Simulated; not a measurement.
# IrRb2F6, PBE: a self-consistent calculation at fixed positions

Program: an electronic-structure code (development build), plane waves with its own PAW datasets. The cell is strained, with displaced atoms. It was generated, and needn't be a real material.

## Input

Lengths are in Å, energies in eV and positions fractional. Keys for the starting density, mixing and convergence are left out.

```yaml
crystal:
  lattice:
    - [2.962166, 5.198832, -7.1e-05]
    - [-2.930211, 5.180384, 0.000451]
    - [-0.000419, 0.000176, 4.777881]
  atoms:
    - { symbol: Ir, position: [0.007543, 0.005314, 0.496269] }
    - { symbol: Rb, position: [0.666738, 0.662565, 0.205251] }
    - { symbol: Rb, position: [0.334183, 0.332573, 0.810636] }
    - { symbol: F, position: [0.154562, 0.15545, 0.286156] }
    - { symbol: F, position: [0.672282, 0.160726, 0.281412] }
    - { symbol: F, position: [0.166097, 0.679759, 0.282743] }
    - { symbol: F, position: [0.320783, 0.84544, 0.738157] }
    - { symbol: F, position: [0.859309, 0.834355, 0.725653] }
    - { symbol: F, position: [0.851022, 0.304893, 0.706233] }
kpoints:
  mp_grid: { grid: [4, 4, 4], shift: [0.5, 0.0, 0.0] }
magnetization:
  spin_polarized: false
scf:
  occupations: { method: fermi_dirac }
  lower_state_search: "off"
hamiltonian:
  pseudopotentials: { kind: paw }
  xc: pbe
basis:
  ecutwfc: 420
```

## Result

- Free energy: -23322.8617 eV per cell, -2591.4291 eV per atom (its zero depends on the PAW datasets)
- Energy extrapolated to zero smearing: -23322.7374 eV per cell
- Valence electrons: 77
- k-points at the start of the run: 32
- Spin: not polarised

Electrons near each atom are the smooth valence density's integral over a sphere (radii in Å: Ir 1.40, Rb 1.40, F 0.96). The spheres may overlap, only waves up to 11 Å⁻¹ are summed, and the values aren't ionic charges.

| Atom | Electrons |
|---|---|
| Ir 1 | 16.76 |
| Rb 2 | 7.46 |
| Rb 3 | 7.46 |
| F 4 | 6.78 |
| F 5 | 6.69 |
| F 6 | 6.72 |
| F 7 | 6.70 |
| F 8 | 6.70 |
| F 9 | 6.78 |

Long-wave Fourier components of the smooth valence density, as its integral over the cell times exp(-iG·r), in electrons:

| h k l | d, Å | Re | Im |
|---|---|---|---|
| 1 1 0 | 5.189 | 16.3 | -1.07 |
| 1 0 0 | 5.138 | 16.0 | -1.47 |
| 0 1 0 | 5.111 | 16.0 | -0.65 |
| 0 0 1 | 4.778 | -16.3 | -0.42 |
| 1 1 1 | 3.515 | -13.6 | 1.12 |
| 1 1 -1 | 3.515 | -14.6 | 1.65 |
| 1 0 -1 | 3.499 | -14.5 | -1.25 |
| 1 0 1 | 3.499 | -14.9 | 0.54 |
| 0 1 1 | 3.490 | -14.5 | 1.78 |
| 0 1 -1 | 3.490 | -12.7 | 0.80 |
| 2 1 0 | 2.992 | 7.41 | -1.50 |
| 1 2 0 | 2.975 | 7.37 | -1.73 |
| 1 -1 0 | 2.946 | 7.11 | -0.46 |
| 2 2 0 | 2.595 | -11.4 | -1.25 |

This state isn't known to be the ground state.
